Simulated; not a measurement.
# Si4Er2Pd4, PBE +U: a self-consistent calculation at fixed positions

Program: an electronic-structure code (development build), plane waves with its own PAW datasets. The cell matches entry 1541048 of the Crystallography Open Database, at 1.011 times its volume per atom.

## Input

Lengths are in Å, energies in eV and positions fractional. Keys for the starting density, mixing and convergence are left out.

```yaml
crystal:
  lattice:
    - [0.0, 4.08632226, 0.0]
    - [2.04316113, -2.04316113, 4.94483127]
    - [-4.08632226, 0.0, 9.88966255]
  atoms:
    - { symbol: Si, position: [0.192, 0.384, 0.192], spin: 0.0 }
    - { symbol: Si, position: [0.692, 0.384, 0.692], spin: 0.0 }
    - { symbol: Si, position: [0.308, 0.616, 0.308], spin: 0.0 }
    - { symbol: Si, position: [0.808, 0.616, 0.808], spin: 0.0 }
    - { symbol: Er, position: [0.0, 0.0, 0.0], spin: 3.0 }
    - { symbol: Er, position: [0.5, 0.0, 0.5], spin: -3.0 }
    - { symbol: Pd, position: [0.125, 0.25, 0.625], spin: 1.0 }
    - { symbol: Pd, position: [0.625, 0.25, 0.125], spin: -1.0 }
    - { symbol: Pd, position: [0.375, 0.75, 0.875], spin: 1.0 }
    - { symbol: Pd, position: [0.875, 0.75, 0.375], spin: -1.0 }
kpoints:
  mp_grid: { grid: [5, 5, 3], shift: [0.0, 0.5, 0.0] }
magnetization:
  spin_polarized: true
scf:
  occupations: { method: fermi_dirac, width: 0.1242 }
hamiltonian:
  pseudopotentials: { kind: paw }
  xc: pbe
  hubbard:
    projectors: all-electron-ortho-atomic
    sites:
      - { species: Er, l: f, u_eff: 4.79 }
      - { species: Pd, l: d, u_eff: 3.36 }
basis:
  ecutwfc: 420
```

## Result

- Free energy: -54612.5725 eV per cell, -5461.2573 eV per atom (its zero depends on the PAW datasets)
- Energy extrapolated to zero smearing: -54612.4390 eV per cell
- Valence electrons: 132
- k-points at the start of the run: 38 (the crystal's symmetry wasn't imposed)
- Spin: collinear
- Total spin moment of the cell: about 0.0 μB

Electrons near each atom are the smooth valence density's integral over a sphere (radii in Å: Si 1.40, Er 1.40, Pd 1.40). The spheres may overlap, only waves up to 11 Å⁻¹ are summed, and the values aren't ionic charges. The spin moments are the program's own, from other spheres that don't overlap.

| Atom | Electrons | Spin moment, μB |
|---|---|---|
| Si 1 | 3.78 | 0.00 |
| Si 2 | 3.78 | 0.00 |
| Si 3 | 3.78 | 0.00 |
| Si 4 | 3.78 | 0.00 |
| Er 5 | 19.78 | 2.96 |
| Er 6 | 19.78 | -2.96 |
| Pd 7 | 17.69 | 0.00 |
| Pd 8 | 17.69 | 0.00 |
| Pd 9 | 17.69 | 0.00 |
| Pd 10 | 17.69 | 0.00 |

Long-wave Fourier components of the smooth valence density, as its integral over the cell times exp(-iG·r), in electrons:

| h k l | d, Å | Re | Im |
|---|---|---|---|
| 0 1 2 | 4.945 | -23.1 | 0.00 |
| 0 0 2 | 3.777 | 27.3 | 0.00 |
| 1 0 1 | 3.777 | 27.3 | 0.00 |
| 1 -1 -1 | 3.777 | 27.3 | 0.00 |
| 0 1 0 | 3.777 | 27.3 | 0.00 |
| 1 0 -1 | 2.889 | -13.7 | 0.00 |
| 1 -1 1 | 2.889 | -13.7 | 0.00 |
| 0 1 4 | 2.566 | 26.8 | 0.00 |
| 1 1 3 | 2.566 | 26.8 | 0.00 |
| 1 -2 -3 | 2.566 | 26.8 | 0.00 |
| 0 2 2 | 2.566 | 26.8 | 0.00 |
| 1 0 3 | 2.495 | 64.7 | 0.00 |
| 1 -1 -3 | 2.495 | 64.7 | 0.00 |
| 1 1 1 | 2.495 | 64.7 | 0.00 |

This state isn't known to be the ground state. An open f shell has many self-consistent states, and a run often ends in a higher one.
